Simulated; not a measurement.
# Sc2Cd6, a composed functional: a self-consistent calculation at fixed positions

Program: an electronic-structure code (development build), plane waves with its own PAW datasets. The cell is a slab in vacuum. It was generated, and needn't be a real material.

## Input

Lengths are in Å, energies in eV and positions fractional. Keys for the starting density, mixing and convergence are left out.

```yaml
crystal:
  lattice:
    - [4.76044, 0.0, 0.0]
    - [0.034365, -6.292308, 0.0]
    - [0.0, 0.0, 21.12713617]
  atoms:
    - { symbol: Sc, position: [0.241227, 0.770421, 0.58834791] }
    - { symbol: Sc, position: [0.713483, 0.699512, 0.40232618] }
    - { symbol: Cd, position: [0.298861, 0.997478, 0.46677089] }
    - { symbol: Cd, position: [0.708147, 0.989777, 0.54367872] }
    - { symbol: Cd, position: [0.191274, 0.20571, 0.59767382] }
    - { symbol: Cd, position: [0.805268, 0.446393, 0.53737971] }
    - { symbol: Cd, position: [0.241763, 0.509978, 0.44969865] }
    - { symbol: Cd, position: [0.758333, 0.255035, 0.41952535] }
kpoints:
  mp_grid: { grid: [4, 3, 1], shift: [0.5, 0.0, 0.0] }
magnetization:
  spin_polarized: false
scf:
  occupations: { method: fermi_dirac }
  lower_state_search: "off"
hamiltonian:
  pseudopotentials: { kind: paw }
  xc:
    exchange: { pbe: { weight: 1.0, kappa: 1.18, mu: 0.246 } }
    correlation: pbesol
efield:
  axis: 3
  dipole_correction: true
basis:
  ecutwfc: 420
```

## Result

- Free energy: -54042.6677 eV per cell, -6755.3335 eV per atom (its zero depends on the PAW datasets)
- Energy extrapolated to zero smearing: -54042.5471 eV per cell
- Valence electrons: 142
- k-points at the start of the run: 6
- Spin: not polarised

Electrons near each atom are the smooth valence density's integral over a sphere (radii in Å: Sc 1.40, Cd 1.40). The spheres may overlap, only waves up to 11 Å⁻¹ are summed, and the values aren't ionic charges.

| Atom | Electrons |
|---|---|
| Sc 1 | 9.43 |
| Sc 2 | 9.41 |
| Cd 3 | 18.87 |
| Cd 4 | 18.93 |
| Cd 5 | 18.80 |
| Cd 6 | 18.83 |
| Cd 7 | 18.87 |
| Cd 8 | 18.82 |

Long-wave Fourier components of the smooth valence density, as its integral over the cell times exp(-iG·r), in electrons:

| h k l | d, Å | Re | Im |
|---|---|---|---|
| 0 0 1 | 21.127 | -128 | 1.01 |
| 0 0 2 | 10.564 | 91.7 | -0.90 |
| 0 0 3 | 7.042 | -44.9 | -0.70 |
| 0 1 0 | 6.292 | 3.70 | -20.9 |
| 0 1 1 | 6.030 | -0.55 | 26.3 |
| 0 1 -1 | 6.030 | -6.39 | 9.97 |
| 0 1 2 | 5.406 | -0.92 | -24.4 |
| 0 1 -2 | 5.406 | 6.76 | 2.64 |
| 0 0 4 | 5.282 | 1.83 | 3.16 |
| 1 0 0 | 4.760 | 2.65 | 0.08 |
| 0 1 3 | 4.692 | -0.40 | 16.1 |
| 0 1 -3 | 4.692 | -4.45 | -12.7 |
| 1 0 1 | 4.644 | 7.55 | 4.52 |
| 1 0 -1 | 4.644 | -11.1 | -6.05 |

This state isn't known to be the ground state.
